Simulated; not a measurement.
# Sn2Zr2F12, PBE: a self-consistent calculation at fixed positions

Program: an electronic-structure code (development build), plane waves with its own PAW datasets. The cell is strained, with displaced atoms. It was generated, and needn't be a real material.

## Input

Lengths are in Å, energies in eV and positions fractional. Keys for the starting density, mixing and convergence are left out.

```yaml
crystal:
  lattice:
    - [6.416565, -0.005037, -0.012469]
    - [-0.004, 5.131679, 1.5e-05]
    - [-2.798101, 0.002205, 6.358884]
  atoms:
    - { symbol: Sn, position: [0.729317, 0.011453, 0.237389] }
    - { symbol: Sn, position: [0.225549, 0.97414, 0.766234] }
    - { symbol: Zr, position: [0.769912, 0.447836, 0.763125] }
    - { symbol: Zr, position: [0.25721, 0.536731, 0.237259] }
    - { symbol: F, position: [0.670705, 0.204491, 0.903951] }
    - { symbol: F, position: [0.797751, 0.211719, 0.553907] }
    - { symbol: F, position: [0.324138, 0.804076, 0.081964] }
    - { symbol: F, position: [0.184373, 0.761978, 0.443303] }
    - { symbol: F, position: [0.92062, 0.676733, 0.035487] }
    - { symbol: F, position: [0.590089, 0.678488, 0.474472] }
    - { symbol: F, position: [0.058815, 0.325424, 0.958661] }
    - { symbol: F, position: [0.410278, 0.313005, 0.519368] }
    - { symbol: F, position: [0.543088, 0.655791, 0.822714] }
    - { symbol: F, position: [0.973055, 0.641884, 0.689129] }
    - { symbol: F, position: [0.482107, 0.300588, 0.180614] }
    - { symbol: F, position: [0.019888, 0.320156, 0.308732] }
kpoints:
  mp_grid: { grid: [3, 4, 3], shift: [0.0, 0.0, 0.5] }
magnetization:
  spin_polarized: false
scf:
  occupations: { method: gaussian, width: 0.0168 }
  lower_state_search: "off"
hamiltonian:
  pseudopotentials: { kind: paw }
  xc: pbe
basis:
  ecutwfc: 420
```

## Result

- Free energy: -30130.4651 eV per cell, -1883.1541 eV per atom (its zero depends on the PAW datasets)
- Energy extrapolated to zero smearing: -30130.4651 eV per cell
- Valence electrons: 136
- k-points at the start of the run: 19
- Spin: not polarised

Electrons near each atom are the smooth valence density's integral over a sphere (radii in Å: Sn 1.40, Zr 1.40, F 0.96). The spheres may overlap, only waves up to 11 Å⁻¹ are summed, and the values aren't ionic charges.

| Atom | Electrons |
|---|---|
| Sn 1 | 12.01 |
| Sn 2 | 11.91 |
| Zr 3 | 11.29 |
| Zr 4 | 10.50 |
| F 5 | 6.82 |
| F 6 | 6.78 |
| F 7 | 6.82 |
| F 8 | 6.73 |
| F 9 | 6.79 |
| F 10 | 6.75 |
| F 11 | 6.86 |
| F 12 | 6.74 |
| F 13 | 6.76 |
| F 14 | 6.83 |
| F 15 | 6.78 |
| F 16 | 6.73 |

Long-wave Fourier components of the smooth valence density, as its integral over the cell times exp(-iG·r), in electrons:

| h k l | d, Å | Re | Im |
|---|---|---|---|
| 0 0 1 | 6.353 | 2.86 | 0.26 |
| 1 0 0 | 5.868 | 0.38 | 2.38 |
| 1 0 -1 | 5.580 | 10.8 | -4.28 |
| 0 1 0 | 5.132 | -12.8 | -1.46 |
| 0 1 1 | 3.992 | -1.33 | -1.75 |
| 0 1 -1 | 3.992 | 4.68 | 2.56 |
| 1 -1 0 | 3.866 | -16.9 | -1.23 |
| 1 1 0 | 3.860 | 10.1 | 0.30 |
| 1 -1 -1 | 3.780 | -37.2 | -1.48 |
| 1 1 -1 | 3.775 | -37.3 | -4.89 |
| 1 0 1 | 3.639 | -3.83 | 4.11 |
| 1 0 -2 | 3.435 | -0.16 | -1.50 |
| 2 0 -1 | 3.202 | -0.30 | 1.15 |
| 0 0 2 | 3.177 | -9.62 | 1.90 |

This state isn't known to be the ground state.
